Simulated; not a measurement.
# Zr2Se6, a composed functional: a self-consistent calculation at fixed positions

Program: an electronic-structure code (development build), plane waves with its own PAW datasets. The cell is a known structure type with other elements put in, then strained and with its atoms displaced. It was generated, and needn't be a real material.

## Input

Lengths are in Å, energies in eV and positions fractional. Keys for the starting density, mixing and convergence are left out.

```yaml
crystal:
  lattice:
    - [3.12797, 5.460123, 0.004637]
    - [-3.138265, 5.466068, 0.004301]
    - [0.000307, 0.004726, 5.75697]
  atoms:
    - { symbol: Zr, position: [0.004682, 0.002828, 0.996639] }
    - { symbol: Zr, position: [0.992243, 0.99844, 0.504168] }
    - { symbol: Se, position: [0.334882, 0.671313, 0.250934] }
    - { symbol: Se, position: [0.323194, 0.003488, 0.750794] }
    - { symbol: Se, position: [0.006805, 0.335761, 0.252381] }
    - { symbol: Se, position: [0.687683, 0.317532, 0.749144] }
    - { symbol: Se, position: [0.671735, 0.003441, 0.241392] }
    - { symbol: Se, position: [0.999958, 0.68147, 0.754576] }
kpoints:
  mp_grid: { grid: [2, 2, 2], shift: [0, 0, 0] }
magnetization:
  spin_polarized: false
scf:
  occupations: { method: gaussian, width: 0.0721 }
hamiltonian:
  pseudopotentials: { kind: paw }
  xc: { exchange: pbesol, correlation: pbesol, exx: { coeff: 0.237 } }
basis:
  ecutwfc: 420
```

## Result

The hybrid ran on the mesh above. Its free energy and density were then corrected to a 4×4×3 mesh, by adding the change that a PBEsol run showed between the two meshes.

- Free energy: -40918.9425 eV per cell, -5114.8678 eV per atom (its zero depends on the PAW datasets)
- Valence electrons: 120
- k-points at the start of the run: 8
- Spin: not polarised

Electrons near each atom are the smooth valence density's integral over a sphere (radii in Å: Zr 1.40, Se 1.40). The spheres may overlap, only waves up to 11 Å⁻¹ are summed, and the values aren't ionic charges.

| Atom | Electrons |
|---|---|
| Zr 1 | 10.61 |
| Zr 2 | 10.58 |
| Se 3 | 14.93 |
| Se 4 | 14.99 |
| Se 5 | 14.87 |
| Se 6 | 15.09 |
| Se 7 | 14.97 |
| Se 8 | 15.04 |

Long-wave Fourier components of the smooth valence density, as its integral over the cell times exp(-iG·r), in electrons:

| h k l | d, Å | Re | Im |
|---|---|---|---|
| 0 0 1 | 5.757 | 0.88 | 0.50 |
| 1 1 0 | 5.463 | 20.3 | 0.20 |
| 0 1 0 | 5.440 | 21.2 | -0.41 |
| 1 0 0 | 5.431 | 21.3 | 0.27 |
| 1 1 1 | 3.966 | -0.17 | 2.13 |
| 1 1 -1 | 3.960 | -0.84 | -1.69 |
| 0 1 1 | 3.955 | 1.08 | 2.65 |
| 0 1 -1 | 3.953 | 0.42 | -2.13 |
| 1 0 1 | 3.952 | -0.76 | 2.29 |
| 1 0 -1 | 3.949 | 0.56 | -2.40 |
| 1 2 0 | 3.151 | -19.8 | 1.88 |
| 2 1 0 | 3.146 | -21.7 | 2.25 |
| 1 -1 0 | 3.133 | -21.1 | 0.87 |
| 0 0 2 | 2.878 | -52.0 | -0.16 |

This state isn't known to be the ground state.
